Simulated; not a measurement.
# S8Zn2In4, PBE: a self-consistent calculation at fixed positions

Program: an electronic-structure code (development build), plane waves with its own PAW datasets. The cell is disordered. It was generated, and needn't be a real material.

## Input

Lengths are in Å, energies in eV and positions fractional. Keys for the starting density, mixing and convergence are left out.

```yaml
crystal:
  lattice:
    - [5.393601, 0.22896, -1.708853]
    - [0.413501, 7.429924, -0.983872]
    - [4.151859, -1.010185, 7.168699]
  atoms:
    - { symbol: S, position: [0.839284, 0.307994, 0.823985] }
    - { symbol: S, position: [0.006417, 0.123279, 0.418137] }
    - { symbol: Zn, position: [0.997125, 0.089597, 0.057306] }
    - { symbol: S, position: [0.427803, 0.564429, 0.015495] }
    - { symbol: S, position: [0.529793, 0.485057, 0.67551] }
    - { symbol: S, position: [0.714615, 0.821985, 0.933491] }
    - { symbol: In, position: [0.356023, 0.779988, 0.366577] }
    - { symbol: In, position: [0.796919, 0.765665, 0.552864] }
    - { symbol: S, position: [0.178395, 0.789092, 0.746194] }
    - { symbol: In, position: [0.891899, 0.568781, 0.13051] }
    - { symbol: In, position: [0.367116, 0.130174, 0.701289] }
    - { symbol: S, position: [0.651006, 0.337464, 0.339971] }
    - { symbol: S, position: [0.167466, 0.430389, 0.359463] }
    - { symbol: Zn, position: [0.478213, 0.196878, 0.054932] }
kpoints:
  mp_grid: { grid: [4, 3, 3], shift: [0.0, 0.0, 0.5] }
magnetization:
  spin_polarized: false
scf:
  occupations: { method: fermi_dirac }
  lower_state_search: "off"
hamiltonian:
  pseudopotentials: { kind: paw }
  xc: pbe
basis:
  ecutwfc: 420
```

## Result

- Free energy: -36242.0553 eV per cell, -2588.7182 eV per atom (its zero depends on the PAW datasets)
- Energy extrapolated to zero smearing: -36241.9021 eV per cell
- Valence electrons: 124
- k-points at the start of the run: 19
- Spin: not polarised

Electrons near each atom are the smooth valence density's integral over a sphere (radii in Å: S 1.32, Zn 1.40, In 1.40). The spheres may overlap, only waves up to 11 Å⁻¹ are summed, and the values aren't ionic charges.

| Atom | Electrons |
|---|---|
| S 1 | 5.03 |
| S 2 | 4.99 |
| Zn 3 | 10.81 |
| S 4 | 5.04 |
| S 5 | 4.96 |
| S 6 | 5.00 |
| In 7 | 11.28 |
| In 8 | 11.26 |
| S 9 | 5.03 |
| In 10 | 11.23 |
| In 11 | 11.24 |
| S 12 | 5.02 |
| S 13 | 5.04 |
| Zn 14 | 10.85 |

Long-wave Fourier components of the smooth valence density, as its integral over the cell times exp(-iG·r), in electrons:

| h k l | d, Å | Re | Im |
|---|---|---|---|
| 0 0 1 | 7.921 | 5.72 | -4.76 |
| 0 1 0 | 7.223 | 1.76 | -1.00 |
| 0 1 -1 | 6.118 | -1.16 | -25.9 |
| 1 0 0 | 5.443 | -3.18 | 1.99 |
| 1 0 1 | 5.105 | 3.50 | -2.64 |
| 0 1 1 | 4.795 | 2.03 | -7.33 |
| 1 1 0 | 4.788 | -3.66 | -4.73 |
| 1 1 1 | 4.202 | -2.76 | -2.06 |
| 1 -1 1 | 4.136 | 8.55 | 3.78 |
| 1 0 -1 | 4.048 | 2.81 | 12.4 |
| 1 -1 0 | 4.009 | 6.98 | -13.8 |
| 1 1 -1 | 4.001 | 5.82 | 9.65 |
| 0 0 2 | 3.961 | 10.2 | -11.2 |
| 0 1 -2 | 3.889 | 12.4 | 3.73 |

This state isn't known to be the ground state.
